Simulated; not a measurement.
# Au2S4O8, PBE: a self-consistent calculation at fixed positions

Program: an electronic-structure code (development build), plane waves with its own PAW datasets. The cell is a known structure type with other elements put in, then strained and with its atoms displaced. It was generated, and needn't be a real material.

## Input

Lengths are in Å, energies in eV and positions fractional. Keys for the starting density, mixing and convergence are left out.

```yaml
crystal:
  lattice:
    - [0.156406, 4.432419, 4.411008]
    - [4.428186, 0.033695, 4.533719]
    - [4.37109, 4.498034, 0.090791]
  atoms:
    - { symbol: Au, position: [0.12164, 0.115493, 0.121538] }
    - { symbol: Au, position: [0.848807, 0.87072, 0.875508] }
    - { symbol: S, position: [0.517836, 0.491145, 0.529797] }
    - { symbol: S, position: [0.980583, 0.512103, 0.502355] }
    - { symbol: S, position: [0.483926, 0.504658, 1.4e-05] }
    - { symbol: S, position: [0.508021, 0.977197, 0.514156] }
    - { symbol: O, position: [0.245309, 0.258743, 0.260307] }
    - { symbol: O, position: [0.298228, 0.723786, 0.738177] }
    - { symbol: O, position: [0.254779, 0.267153, 0.703185] }
    - { symbol: O, position: [0.741804, 0.287874, 0.73294] }
    - { symbol: O, position: [0.704734, 0.237789, 0.268867] }
    - { symbol: O, position: [0.716065, 0.752434, 0.693117] }
    - { symbol: O, position: [0.252363, 0.70477, 0.270144] }
    - { symbol: O, position: [0.697952, 0.701418, 0.361732] }
kpoints:
  mp_grid: { grid: [4, 4, 4], shift: [0.0, 0.0, 0.5] }
magnetization:
  spin_polarized: false
scf:
  occupations: { method: fermi_dirac }
  lower_state_search: "off"
hamiltonian:
  pseudopotentials: { kind: paw }
  xc: pbe
basis:
  ecutwfc: 420
```

## Result

- Free energy: -34419.9841 eV per cell, -2458.5703 eV per atom (its zero depends on the PAW datasets)
- Energy extrapolated to zero smearing: -34419.9243 eV per cell
- Valence electrons: 110
- k-points at the start of the run: 32
- Spin: not polarised

Electrons near each atom are the smooth valence density's integral over a sphere (radii in Å: Au 1.40, S 1.32, O 0.95). The spheres may overlap, only waves up to 11 Å⁻¹ are summed, and the values aren't ionic charges.

| Atom | Electrons |
|---|---|
| Au 1 | 17.97 |
| Au 2 | 17.73 |
| S 3 | 5.67 |
| S 4 | 5.45 |
| S 5 | 5.17 |
| S 6 | 5.70 |
| O 7 | 5.49 |
| O 8 | 5.60 |
| O 9 | 5.53 |
| O 10 | 5.60 |
| O 11 | 5.52 |
| O 12 | 5.74 |
| O 13 | 5.52 |
| O 14 | 5.76 |

Long-wave Fourier components of the smooth valence density, as its integral over the cell times exp(-iG·r), in electrons:

| h k l | d, Å | Re | Im |
|---|---|---|---|
| 1 1 1 | 5.187 | -7.17 | -0.95 |
| 0 1 0 | 5.133 | 8.59 | 1.30 |
| 0 0 1 | 5.043 | 4.78 | 2.06 |
| 1 0 0 | 4.944 | 5.85 | 2.13 |
| 1 0 1 | 4.447 | -1.73 | -6.01 |
| 1 1 0 | 4.423 | -1.12 | -2.30 |
| 0 1 1 | 4.317 | 0.68 | -3.75 |
| 1 2 1 | 3.168 | -25.1 | -5.68 |
| 0 1 -1 | 3.149 | 27.0 | -1.80 |
| 1 1 2 | 3.134 | -27.6 | -3.52 |
| 2 1 1 | 3.124 | -25.4 | -5.14 |
| 1 -1 0 | 3.063 | 24.5 | 3.99 |
| 1 0 -1 | 3.016 | 26.2 | -0.71 |
| 1 2 0 | 2.700 | -16.1 | -1.60 |

This state isn't known to be the ground state.
